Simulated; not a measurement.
# Ga3Pt5, PBE: a self-consistent calculation at fixed positions

Program: an electronic-structure code (development build), plane waves with its own PAW datasets. The cell matches entry 1523253 of the Crystallography Open Database, at 1.037 times its volume per atom.

## Input

Lengths are in Å, energies in eV and positions fractional. Keys for the starting density, mixing and convergence are left out.

```yaml
crystal:
  lattice:
    - [4.064153, 3.765073, 0.0]
    - [4.064153, -3.765073, 0.0]
    - [0.0, 0.0, -3.995835]
  atoms:
    - { symbol: Ga, position: [0.25, 0.25, 0.5] }
    - { symbol: Ga, position: [0.75, 0.75, 0.5] }
    - { symbol: Pt, position: [0.5, 0.0, 0.0] }
    - { symbol: Pt, position: [0.0, 0.5, 0.0] }
    - { symbol: Pt, position: [0.5, 0.5, 0.0] }
    - { symbol: Ga, position: [0.0, 0.0, 0.0] }
    - { symbol: Pt, position: [0.225, 0.775, 0.5] }
    - { symbol: Pt, position: [0.775, 0.225, 0.5] }
kpoints:
  mp_grid: { grid: [3, 3, 5], shift: [0.0, 0.0, 0.5] }
magnetization:
  spin_polarized: false
scf:
  occupations: { method: fermi_dirac }
  lower_state_search: "off"
hamiltonian:
  pseudopotentials: { kind: paw }
  xc: pbe
basis:
  ecutwfc: 420
```

## Result

- Free energy: -73968.2080 eV per cell, -9246.0260 eV per atom (its zero depends on the PAW datasets)
- Energy extrapolated to zero smearing: -73968.1715 eV per cell
- Valence electrons: 129
- k-points at the start of the run: 12
- Spin: not polarised

Electrons near each atom are the smooth valence density's integral over a sphere (radii in Å: Ga 1.40, Pt 1.40). The spheres may overlap, only waves up to 11 Å⁻¹ are summed, and the values aren't ionic charges.

| Atom | Electrons |
|---|---|
| Ga 1 | 12.10 |
| Ga 2 | 12.10 |
| Pt 3 | 17.04 |
| Pt 4 | 17.04 |
| Pt 5 | 16.98 |
| Ga 6 | 12.24 |
| Pt 7 | 17.08 |
| Pt 8 | 17.08 |

Long-wave Fourier components of the smooth valence density, as its integral over the cell times exp(-iG·r), in electrons:

| h k l | d, Å | Re | Im |
|---|---|---|---|
| 0 1 0 | 5.524 | 0.85 | 0.00 |
| 1 0 0 | 5.524 | 0.85 | 0.00 |
| 1 1 0 | 4.064 | 3.18 | 0.00 |
| 0 0 1 | 3.996 | 3.08 | 0.00 |
| 1 -1 0 | 3.765 | -7.23 | 0.00 |
| 0 1 1 | 3.238 | -5.86 | 0.00 |
| 0 1 -1 | 3.238 | -5.86 | 0.00 |
| 1 0 1 | 3.238 | -5.86 | 0.00 |
| 1 0 -1 | 3.238 | -5.86 | 0.00 |
| 1 1 1 | 2.849 | -4.62 | 0.00 |
| 1 1 -1 | 2.849 | -4.62 | 0.00 |
| 0 2 0 | 2.762 | 2.39 | 0.00 |
| 2 0 0 | 2.762 | 2.39 | 0.00 |
| 1 -1 1 | 2.740 | 0.34 | 0.00 |

This state isn't known to be the ground state.
